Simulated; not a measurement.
# Ga3LaPd2, a composed functional: a self-consistent calculation at fixed positions

Program: an electronic-structure code (development build), plane waves with its own PAW datasets. The cell matches entry 1527127 of the Crystallography Open Database, at 1.022 times its volume per atom.

## Input

Lengths are in Å, energies in eV and positions fractional. Keys for the starting density, mixing and convergence are left out.

```yaml
crystal:
  lattice:
    - [5.484283, 0.0, 0.0]
    - [-2.742142, 4.74953, 0.0]
    - [0.0, 0.0, 4.307561]
  atoms:
    - { symbol: Ga, position: [0.5, 0.0, 0.5] }
    - { symbol: Ga, position: [0.5, 0.5, 0.5] }
    - { symbol: Ga, position: [0.0, 0.5, 0.5] }
    - { symbol: La, position: [0.0, 0.0, 0.0] }
    - { symbol: Pd, position: [0.3333, 0.6667, 0.0] }
    - { symbol: Pd, position: [0.6666, 0.3333, 0.0] }
kpoints:
  mp_grid: { grid: [2, 2, 3], shift: [0, 0, 0] }
magnetization:
  spin_polarized: false
scf:
  occupations: { method: fermi_dirac }
hamiltonian:
  pseudopotentials: { kind: paw }
  xc:
    exchange: pbe
    correlation: pbe
    exx: { coeff: 0.141, omega: 0.321 }
basis:
  ecutwfc: 420
```

## Result

The hybrid ran on the mesh above. Its free energy and density were then corrected to a 4×4×4 mesh, by adding the change that a PBE run showed between the two meshes.

- Free energy: -31555.6344 eV per cell, -5259.2724 eV per atom (its zero depends on the PAW datasets)
- Valence electrons: 86
- k-points at the start of the run: 6
- Spin: not polarised

Electrons near each atom are the smooth valence density's integral over a sphere (radii in Å: Ga 1.40, La 1.40, Pd 1.40). The spheres may overlap, only waves up to 11 Å⁻¹ are summed, and the values aren't ionic charges.

| Atom | Electrons |
|---|---|
| Ga 1 | 12.12 |
| Ga 2 | 12.12 |
| Ga 3 | 12.12 |
| La 4 | 8.12 |
| Pd 5 | 17.45 |
| Pd 6 | 17.45 |

Long-wave Fourier components of the smooth valence density, as its integral over the cell times exp(-iG·r), in electrons:

| h k l | d, Å | Re | Im |
|---|---|---|---|
| 0 1 0 | 4.750 | -19.0 | 0.00 |
| 1 -1 0 | 4.750 | -19.0 | 0.00 |
| 1 0 0 | 4.750 | -19.0 | 0.00 |
| 0 0 1 | 4.308 | 3.40 | 0.00 |
| 0 1 1 | 3.191 | 1.51 | 0.00 |
| 0 1 -1 | 3.191 | 1.51 | 0.00 |
| 1 -1 1 | 3.191 | 1.50 | 0.00 |
| 1 -1 -1 | 3.191 | 1.50 | 0.00 |
| 1 0 1 | 3.191 | 1.50 | 0.00 |
| 1 0 -1 | 3.191 | 1.50 | 0.00 |
| 1 -2 0 | 2.742 | 16.2 | 0.01 |
| 1 1 0 | 2.742 | 16.2 | 0.01 |
| 2 -1 0 | 2.742 | 16.2 | 0.01 |
| 0 2 0 | 2.375 | 16.6 | 0.00 |

This state isn't known to be the ground state.
